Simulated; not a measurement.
# BrBi2O4Yb, a composed functional: a self-consistent calculation at fixed positions

Program: an electronic-structure code (development build), plane waves with its own PAW datasets. The cell matches entry 1526529 of the Crystallography Open Database, at 0.989 times its volume per atom.

## Input

Lengths are in Å, energies in eV and positions fractional. Keys for the starting density, mixing and convergence are left out.

```yaml
crystal:
  lattice:
    - [3.834781, 0.0, 0.0]
    - [0.0, 3.834781, 0.0]
    - [0.0, 0.0, 9.096508]
  atoms:
    - { symbol: Br, position: [0.0, 0.0, 0.5] }
    - { symbol: Bi, position: [0.5, 0.5, 0.7293] }
    - { symbol: Bi, position: [0.5, 0.5, 0.2707] }
    - { symbol: O, position: [0.5, 0.0, 0.851] }
    - { symbol: O, position: [0.0, 0.5, 0.851] }
    - { symbol: O, position: [0.5, 0.0, 0.149] }
    - { symbol: O, position: [0.0, 0.5, 0.149] }
    - { symbol: Yb, position: [0.0, 0.0, 0.0] }
kpoints:
  mp_grid: { grid: [5, 5, 2], shift: [0.5, 0.5, 0.5] }
magnetization:
  spin_polarized: false
scf:
  occupations: { method: gaussian, width: 0.0125 }
  lower_state_search: "off"
hamiltonian:
  pseudopotentials: { kind: paw }
  xc:
    exchange: { pbe: { weight: 1.0, kappa: 0.914, mu: 0.1335 } }
    correlation: pbe
basis:
  ecutwfc: 420
```

## Result

- Free energy: -43151.4923 eV per cell, -5393.9365 eV per atom (its zero depends on the PAW datasets)
- Energy extrapolated to zero smearing: -43151.4908 eV per cell
- Valence electrons: 85
- k-points at the start of the run: 6
- Spin: not polarised

Electrons near each atom are the smooth valence density's integral over a sphere (radii in Å: Br 1.40, Bi 1.40, O 0.95, Yb 1.40). The spheres may overlap, only waves up to 11 Å⁻¹ are summed, and the values aren't ionic charges.

| Atom | Electrons |
|---|---|
| Br 1 | 6.05 |
| Bi 2 | 12.79 |
| Bi 3 | 12.79 |
| O 4 | 5.68 |
| O 5 | 5.68 |
| O 6 | 5.68 |
| O 7 | 5.68 |
| Yb 8 | 22.10 |

Long-wave Fourier components of the smooth valence density, as its integral over the cell times exp(-iG·r), in electrons:

| h k l | d, Å | Re | Im |
|---|---|---|---|
| 0 0 1 | 9.097 | 26.6 | 0.00 |
| 0 0 2 | 4.548 | -2.74 | 0.00 |
| 0 1 0 | 3.835 | 3.29 | 0.00 |
| 1 0 0 | 3.835 | 3.29 | 0.00 |
| 0 1 1 | 3.534 | 16.6 | 0.00 |
| 0 1 -1 | 3.534 | 16.6 | 0.00 |
| 1 0 1 | 3.534 | 16.6 | 0.00 |
| 1 0 -1 | 3.534 | 16.6 | 0.00 |
| 0 0 3 | 3.032 | 2.51 | 0.00 |
| 0 1 2 | 2.932 | 33.7 | 0.00 |
| 0 1 -2 | 2.932 | 33.7 | 0.00 |
| 1 0 2 | 2.932 | 33.7 | 0.00 |
| 1 0 -2 | 2.932 | 33.7 | 0.00 |
| 1 1 0 | 2.712 | 14.9 | 0.00 |

This state isn't known to be the ground state.
